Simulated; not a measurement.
# O2H5Cl2, r2SCAN: a self-consistent calculation at fixed positions

Program: an electronic-structure code (development build), plane waves with its own PAW datasets. The cell is a known structure type with other elements put in, then strained and with its atoms displaced. It was generated, and needn't be a real material.

## Input

Lengths are in Å, energies in eV and positions fractional. Keys for the starting density, mixing and convergence are left out.

```yaml
crystal:
  lattice:
    - [3.602229, 4.132407, 0.0685]
    - [3.54909, -4.086542, 0.060648]
    - [0.442998, -8.2e-05, -3.215387]
  atoms:
    - { symbol: O, position: [0.251409, 0.762344, 0.009066] }
    - { symbol: O, position: [0.763543, 0.248818, 0.999922] }
    - { symbol: H, position: [0.00673, 0.005201, 0.013143] }
    - { symbol: H, position: [0.37983, 0.773006, 0.86552] }
    - { symbol: H, position: [0.234589, 0.600282, 0.134619] }
    - { symbol: H, position: [0.617399, 0.219136, 0.124221] }
    - { symbol: H, position: [0.784343, 0.381388, 0.85775] }
    - { symbol: Cl, position: [0.248752, 0.206017, 0.406556] }
    - { symbol: Cl, position: [0.772561, 0.760244, 0.587188] }
kpoints:
  mp_grid: { grid: [4, 4, 6], shift: [0.5, 0.0, 0.5] }
magnetization:
  spin_polarized: false
scf:
  occupations: { method: fermi_dirac, width: 0.1186 }
  lower_state_search: "off"
hamiltonian:
  pseudopotentials: { kind: paw }
  xc: r2scan
basis:
  ecutwfc: 500
```

## Result

- Free energy: -3379.7378 eV per cell, -375.5264 eV per atom (its zero depends on the PAW datasets)
- Energy extrapolated to zero smearing: -3379.6263 eV per cell
- Valence electrons: 31
- k-points at the start of the run: 48
- Spin: not polarised

Electrons near each atom are the smooth valence density's integral over a sphere (radii in Å: O 0.95, H 0.66, Cl 1.28). The spheres may overlap, only waves up to 11 Å⁻¹ are summed, and the values aren't ionic charges.

| Atom | Electrons |
|---|---|
| O 1 | 6.18 |
| O 2 | 6.25 |
| H 3 | 0.28 |
| H 4 | 1.59 |
| H 5 | 1.16 |
| H 6 | 1.40 |
| H 7 | 1.57 |
| Cl 8 | 6.05 |
| Cl 9 | 6.03 |

Long-wave Fourier components of the smooth valence density, as its integral over the cell times exp(-iG·r), in electrons:

| h k l | d, Å | Re | Im |
|---|---|---|---|
| 1 0 0 | 5.408 | 1.14 | -0.11 |
| 0 1 0 | 5.339 | 2.19 | 0.08 |
| 1 -1 0 | 4.109 | -2.51 | -1.38 |
| 1 1 0 | 3.551 | 3.50 | -1.18 |
| 0 0 1 | 3.223 | 4.86 | -0.40 |
| 1 0 1 | 2.884 | -4.15 | 0.16 |
| 0 1 1 | 2.876 | -4.01 | -0.69 |
| 2 0 0 | 2.704 | -14.6 | 1.64 |
| 0 2 0 | 2.670 | -14.0 | -0.59 |
| 1 0 -1 | 2.666 | 3.50 | -0.26 |
| 0 1 -1 | 2.655 | 2.54 | 0.14 |
| 2 -1 0 | 2.567 | 0.60 | -0.07 |
| 1 -2 0 | 2.545 | 1.89 | -0.52 |
| 1 1 1 | 2.541 | 13.5 | -0.65 |

This state isn't known to be the ground state.
